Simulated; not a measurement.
# Au2O9PbNb2, r2SCAN: a self-consistent calculation at fixed positions

Program: an electronic-structure code (development build), plane waves with its own PAW datasets. The cell is a known structure type with other elements put in, at an estimated volume. It was generated, and needn't be a real material.

## Input

Lengths are in Å, energies in eV and positions fractional. Keys for the starting density, mixing and convergence are left out.

```yaml
crystal:
  lattice:
    - [-2.621643, 2.626894, 0.0]
    - [2.621643, 0.0, 12.186916]
    - [2.621643, 2.626894, 0.0]
  atoms:
    - { symbol: Au, position: [0.202, 0.404, 0.798] }
    - { symbol: Au, position: [0.798, 0.596, 0.202] }
    - { symbol: O, position: [0.25, 0.5, 0.25] }
    - { symbol: O, position: [0.5, 0.0, 0.5] }
    - { symbol: Pb, position: [0.0, 0.0, 0.0] }
    - { symbol: O, position: [0.088, 0.176, 0.412] }
    - { symbol: O, position: [0.412, 0.824, 0.088] }
    - { symbol: Nb, position: [0.412, 0.824, 0.588] }
    - { symbol: Nb, position: [0.588, 0.176, 0.412] }
    - { symbol: O, position: [0.324, 0.648, 0.676] }
    - { symbol: O, position: [0.676, 0.352, 0.324] }
    - { symbol: O, position: [0.912, 0.824, 0.588] }
    - { symbol: O, position: [0.588, 0.176, 0.912] }
    - { symbol: O, position: [0.75, 0.5, 0.75] }
kpoints:
  mp_grid: { grid: [5, 2, 5], shift: [0.5, 0.0, 0.5] }
magnetization:
  spin_polarized: false
scf:
  occupations: { method: gaussian, width: 0.118 }
  lower_state_search: "off"
hamiltonian:
  pseudopotentials: { kind: paw }
  xc: r2scan
basis:
  ecutwfc: 500
```

## Result

- Free energy: -52483.0724 eV per cell, -3748.7909 eV per atom (its zero depends on the PAW datasets)
- Energy extrapolated to zero smearing: -52483.0483 eV per cell
- Valence electrons: 132
- k-points at the start of the run: 18
- Spin: not polarised

Electrons near each atom are the smooth valence density's integral over a sphere (radii in Å: Au 1.40, O 0.95, Pb 1.40, Nb 1.40). The spheres may overlap, only waves up to 11 Å⁻¹ are summed, and the values aren't ionic charges.

| Atom | Electrons |
|---|---|
| Au 1 | 17.61 |
| Au 2 | 17.61 |
| O 3 | 5.50 |
| O 4 | 5.75 |
| Pb 5 | 11.85 |
| O 6 | 5.94 |
| O 7 | 5.94 |
| Nb 8 | 12.63 |
| Nb 9 | 12.63 |
| O 10 | 5.49 |
| O 11 | 5.49 |
| O 12 | 5.94 |
| O 13 | 5.94 |
| O 14 | 5.50 |

Long-wave Fourier components of the smooth valence density, as its integral over the cell times exp(-iG·r), in electrons:

| h k l | d, Å | Re | Im |
|---|---|---|---|
| 0 1 0 | 12.187 | -8.32 | 0.00 |
| 0 2 0 | 6.093 | 10.7 | 0.00 |
| 0 3 0 | 4.062 | -16.2 | 0.00 |
| 0 0 1 | 3.669 | -6.19 | 0.00 |
| 0 1 1 | 3.669 | -6.19 | 0.00 |
| 1 0 0 | 3.669 | -6.19 | 0.00 |
| 1 -1 0 | 3.669 | -6.19 | 0.00 |
| 0 1 -1 | 3.376 | -5.86 | 0.00 |
| 0 2 1 | 3.376 | -5.86 | 0.00 |
| 1 1 0 | 3.376 | -5.86 | 0.00 |
| 1 -2 0 | 3.376 | -5.86 | 0.00 |
| 0 4 0 | 3.047 | -13.3 | 0.00 |
| 0 2 -1 | 2.953 | 31.4 | 0.00 |
| 0 3 1 | 2.953 | 31.4 | 0.00 |

This state isn't known to be the ground state.
